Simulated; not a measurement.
# In2FS2, r2SCAN: a self-consistent calculation at fixed positions

Program: an electronic-structure code (development build), plane waves with its own PAW datasets. The cell is a known structure type with other elements put in, then strained and with its atoms displaced. It was generated, and needn't be a real material.

## Input

Lengths are in Å, energies in eV and positions fractional. Keys for the starting density, mixing and convergence are left out.

```yaml
crystal:
  lattice:
    - [2.024521, 3.503015, -0.015796]
    - [-2.039875, 3.51188, 0.009253]
    - [-0.04147, -0.006254, 6.722432]
  atoms:
    - { symbol: In, position: [0.384677, 0.234025, 0.3995] }
    - { symbol: In, position: [0.69369, 0.648755, 0.607948] }
    - { symbol: F, position: [0.98498, 0.093166, 0.985026] }
    - { symbol: S, position: [0.427886, 0.31124, 0.744507] }
    - { symbol: S, position: [0.621393, 0.691767, 0.241541] }
kpoints:
  mp_grid: { grid: [5, 5, 3], shift: [0.0, 0.0, 0.0] }
magnetization:
  spin_polarized: false
scf:
  occupations: { method: fermi_dirac, width: 0.0316 }
  lower_state_search: "off"
hamiltonian:
  pseudopotentials: { kind: paw }
  xc: r2scan
basis:
  ecutwfc: 500
```

## Result

- Free energy: -13841.5409 eV per cell, -2768.3082 eV per atom (its zero depends on the PAW datasets)
- Energy extrapolated to zero smearing: -13841.5379 eV per cell
- Valence electrons: 45
- k-points at the start of the run: 38
- Spin: not polarised

Electrons near each atom are the smooth valence density's integral over a sphere (radii in Å: In 1.40, F 0.96, S 1.32). The spheres may overlap, only waves up to 11 Å⁻¹ are summed, and the values aren't ionic charges.

| Atom | Electrons |
|---|---|
| In 1 | 11.93 |
| In 2 | 11.83 |
| F 3 | 6.63 |
| S 4 | 5.43 |
| S 5 | 5.40 |

Long-wave Fourier components of the smooth valence density, as its integral over the cell times exp(-iG·r), in electrons:

| h k l | d, Å | Re | Im |
|---|---|---|---|
| 0 0 1 | 6.722 | -11.0 | 1.05 |
| 0 1 0 | 3.523 | -1.57 | -4.85 |
| 1 0 0 | 3.510 | -8.59 | 3.70 |
| 1 1 0 | 3.507 | -7.13 | -3.90 |
| 0 0 2 | 3.361 | 4.04 | 0.33 |
| 0 1 1 | 3.133 | 4.79 | -4.50 |
| 1 0 -1 | 3.126 | 17.1 | -2.67 |
| 1 1 -1 | 3.112 | 10.8 | -4.13 |
| 0 1 -1 | 3.108 | 10.7 | 1.46 |
| 1 1 1 | 3.107 | 15.0 | -0.02 |
| 1 0 1 | 3.097 | 8.06 | 0.90 |
| 0 1 2 | 2.444 | 15.5 | 1.54 |
| 1 0 -2 | 2.442 | -3.89 | 1.17 |
| 1 1 -2 | 2.429 | 11.0 | -2.01 |

This state isn't known to be the ground state.
